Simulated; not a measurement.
# SrN2C, r2SCAN: a self-consistent calculation at fixed positions

Program: an electronic-structure code (development build), plane waves with its own PAW datasets. The cell matches entry 2204347 of the Crystallography Open Database, at 1.007 times its volume per atom.

## Input

Lengths are in Å, energies in eV and positions fractional. Keys for the starting density, mixing and convergence are left out.

```yaml
crystal:
  lattice:
    - [1.991248, 3.448941, 0.0]
    - [-1.991248, 3.448941, 0.0]
    - [-1.991248, 1.149644, 5.021051]
  atoms:
    - { symbol: Sr, position: [0.5, 0.0, 0.5001] }
    - { symbol: "N", position: [0.082, 0.836, 0.246] }
    - { symbol: "N", position: [0.918, 0.164, 0.754] }
    - { symbol: C, position: [0.0, 0.0, 0.0] }
kpoints:
  mp_grid: { grid: [5, 6, 4], shift: [0.0, 0.0, 0.0] }
magnetization:
  spin_polarized: false
scf:
  occupations: { method: fermi_dirac, width: 0.0141 }
  lower_state_search: "off"
hamiltonian:
  pseudopotentials: { kind: paw }
  xc: r2scan
basis:
  ecutwfc: 500
```

## Result

- Free energy: -4580.3378 eV per cell, -1145.0845 eV per atom (its zero depends on the PAW datasets)
- Energy extrapolated to zero smearing: -4580.3378 eV per cell
- Valence electrons: 24
- k-points at the start of the run: 62
- Spin: not polarised

Electrons near each atom are the smooth valence density's integral over a sphere (radii in Å: Sr 1.40, N 1.02, C 1.06). The spheres may overlap, only waves up to 11 Å⁻¹ are summed, and the values aren't ionic charges.

| Atom | Electrons |
|---|---|
| Sr 1 | 8.04 |
| N 2 | 5.35 |
| N 3 | 5.35 |
| C 4 | 5.20 |

Long-wave Fourier components of the smooth valence density, as the integral over the cell of the density times exp(-iG·r), in electrons:

| h k l | d, Å | Re | Im |
|---|---|---|---|
| 0 0 1 | 5.021 | -3.90 | 0.00 |
| 0 1 1 | 3.362 | 3.79 | 0.00 |
| 1 0 0 | 3.362 | 3.79 | 0.00 |
| 1 1 0 | 3.362 | 3.79 | 0.00 |
| 0 1 0 | 3.136 | 10.9 | 0.00 |
| 1 0 -1 | 3.136 | 10.9 | 0.00 |
| 1 1 1 | 3.136 | 10.9 | 0.00 |
| 1 0 1 | 2.543 | 2.63 | 0.00 |
| 1 1 -1 | 2.543 | 2.63 | 0.00 |
| 0 1 2 | 2.543 | 2.63 | 0.00 |
| 0 0 2 | 2.510 | -0.60 | 0.00 |
| 0 1 -1 | 2.269 | -6.08 | 0.00 |
| 1 0 -2 | 2.269 | -6.08 | 0.00 |
| 1 1 2 | 2.269 | -6.08 | 0.00 |

This state isn't known to be the ground state.
